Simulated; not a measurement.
# C2HfN2S2, r2SCAN: a self-consistent calculation at fixed positions

Program: an electronic-structure code (development build), plane waves with its own PAW datasets. The cell is a known structure type with other elements put in, at an estimated volume. It was generated, and needn't be a real material.

## Input

Lengths are in Å, energies in eV and positions fractional. Keys for the starting density, mixing and convergence are left out.

```yaml
crystal:
  lattice:
    - [0.0, 3.907462, 0.0]
    - [5.257963, -1.953731, 0.0]
    - [0.57246, 0.0, -6.19442]
  atoms:
    - { symbol: C, position: [0.2597, 0.5194, 0.7739] }
    - { symbol: C, position: [0.7403, 0.4806, 0.2261] }
    - { symbol: Hf, position: [0.0, 0.0, 0.0] }
    - { symbol: "N", position: [0.358, 0.716, 0.8362] }
    - { symbol: "N", position: [0.642, 0.284, 0.1638] }
    - { symbol: S, position: [0.1269, 0.2538, 0.6778] }
    - { symbol: S, position: [0.8731, 0.7462, 0.3222] }
kpoints:
  mp_grid: { grid: [5, 4, 3], shift: [0.0, 0.5, 0.5] }
magnetization:
  spin_polarized: false
scf:
  occupations: { method: cold, width: 0.0561 }
  lower_state_search: "off"
hamiltonian:
  pseudopotentials: { kind: paw }
  xc: r2scan
basis:
  ecutwfc: 500
```

## Result

- Free energy: -18814.7336 eV per cell, -2687.8191 eV per atom (its zero depends on the PAW datasets)
- Energy extrapolated to zero smearing: -18814.7332 eV per cell
- Valence electrons: 56
- k-points at the start of the run: 30
- Spin: not polarised

Electrons near each atom are the smooth valence density's integral over a sphere (radii in Å: C 1.06, Hf 1.40, N 1.02, S 1.32). The spheres may overlap, only waves up to 11 Å⁻¹ are summed, and the values aren't ionic charges.

| Atom | Electrons |
|---|---|
| C 1 | 5.11 |
| C 2 | 5.11 |
| Hf 3 | 24.03 |
| N 4 | 5.42 |
| N 5 | 5.42 |
| S 6 | 6.01 |
| S 7 | 6.01 |

Long-wave Fourier components of the smooth valence density, as its integral over the cell times exp(-iG·r), in electrons:

| h k l | d, Å | Re | Im |
|---|---|---|---|
| 0 0 1 | 6.194 | 24.5 | 0.00 |
| 0 1 0 | 5.236 | 13.7 | 0.00 |
| 0 1 1 | 4.193 | 18.4 | 0.00 |
| 0 1 -1 | 3.829 | 19.0 | 0.00 |
| 1 0 0 | 3.661 | 19.1 | 0.00 |
| 1 -1 0 | 3.661 | 19.1 | 0.00 |
| 1 0 1 | 3.197 | 27.2 | 0.00 |
| 1 -1 -1 | 3.197 | 27.2 | 0.00 |
| 1 0 -1 | 3.108 | 1.11 | 0.00 |
| 1 -1 1 | 3.108 | 1.12 | 0.00 |
| 0 0 2 | 3.097 | 6.42 | 0.00 |
| 0 1 2 | 2.780 | 11.8 | 0.00 |
| 0 2 0 | 2.618 | 9.79 | 0.00 |
| 1 1 0 | 2.603 | 18.9 | 0.00 |

This state isn't known to be the ground state.
